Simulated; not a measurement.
# O4Ba2Ge, a composed functional: a self-consistent calculation at fixed positions

Program: an electronic-structure code (development build), plane waves with its own PAW datasets. The cell is a known structure type with other elements put in, at an estimated volume. It was generated, and needn't be a real material.

## Input

Lengths are in Å, energies in eV and positions fractional. Keys for the starting density, mixing and convergence are left out.

```yaml
crystal:
  lattice:
    - [0.0, 4.201471, 0.0]
    - [4.201471, 0.0, 0.0]
    - [2.100735, 2.100735, -6.503673]
  atoms:
    - { symbol: O, position: [0.0, 0.5, 0.0] }
    - { symbol: O, position: [0.5, 0.0, 0.0] }
    - { symbol: Ba, position: [0.355, 0.355, 0.29] }
    - { symbol: Ba, position: [0.645, 0.645, 0.71] }
    - { symbol: Ge, position: [0.0, 0.0, 0.0] }
    - { symbol: O, position: [0.155, 0.155, 0.69] }
    - { symbol: O, position: [0.845, 0.845, 0.31] }
kpoints:
  mp_grid: { grid: [3, 3, 2], shift: [0, 0, 0] }
magnetization:
  spin_polarized: false
scf:
  occupations: { method: gaussian, width: 0.0557 }
hamiltonian:
  pseudopotentials: { kind: paw }
  xc:
    exchange: pbe
    correlation: pbe
    exx: [{ coeff: 0.353, omega: 1.019 }, { coeff: 0.103 }]
basis:
  ecutwfc: 420
```

## Result

The hybrid ran on the mesh above. Its free energy and density were then corrected to a 5×5×3 mesh, by adding the change that a PBE run showed between the two meshes.

- Free energy: -18479.8298 eV per cell, -2639.9757 eV per atom (its zero depends on the PAW datasets)
- Valence electrons: 58
- k-points at the start of the run: 8
- Spin: not polarised

Electrons near each atom are the smooth valence density's integral over a sphere (radii in Å: O 0.95, Ba 1.40, Ge 1.40). The spheres may overlap, only waves up to 11 Å⁻¹ are summed, and the values aren't ionic charges.

| Atom | Electrons |
|---|---|
| O 1 | 5.67 |
| O 2 | 5.67 |
| Ba 3 | 7.36 |
| Ba 4 | 7.36 |
| Ge 5 | 13.12 |
| O 6 | 5.61 |
| O 7 | 5.61 |

Long-wave Fourier components of the smooth valence density, as the integral over the cell of the density times exp(-iG·r), in electrons:

| h k l | d, Å | Re | Im |
|---|---|---|---|
| 0 0 1 | 6.504 | 16.0 | 0.00 |
| 0 1 0 | 3.998 | 10.3 | 0.00 |
| 0 1 1 | 3.998 | 10.3 | 0.00 |
| 1 0 0 | 3.998 | 10.3 | 0.00 |
| 1 0 1 | 3.998 | 10.3 | 0.00 |
| 0 0 2 | 3.252 | 5.28 | 0.00 |
| 0 1 -1 | 3.017 | 6.85 | 0.00 |
| 1 0 -1 | 3.017 | 6.85 | 0.00 |
| 0 1 2 | 3.017 | 6.85 | 0.00 |
| 1 0 2 | 3.017 | 6.85 | 0.00 |
| 1 1 1 | 2.971 | 16.2 | 0.00 |
| 1 -1 0 | 2.971 | 16.2 | 0.00 |
| 1 1 0 | 2.702 | -4.11 | 0.00 |
| 1 -1 -1 | 2.702 | -4.11 | 0.00 |

This state isn't known to be the ground state.
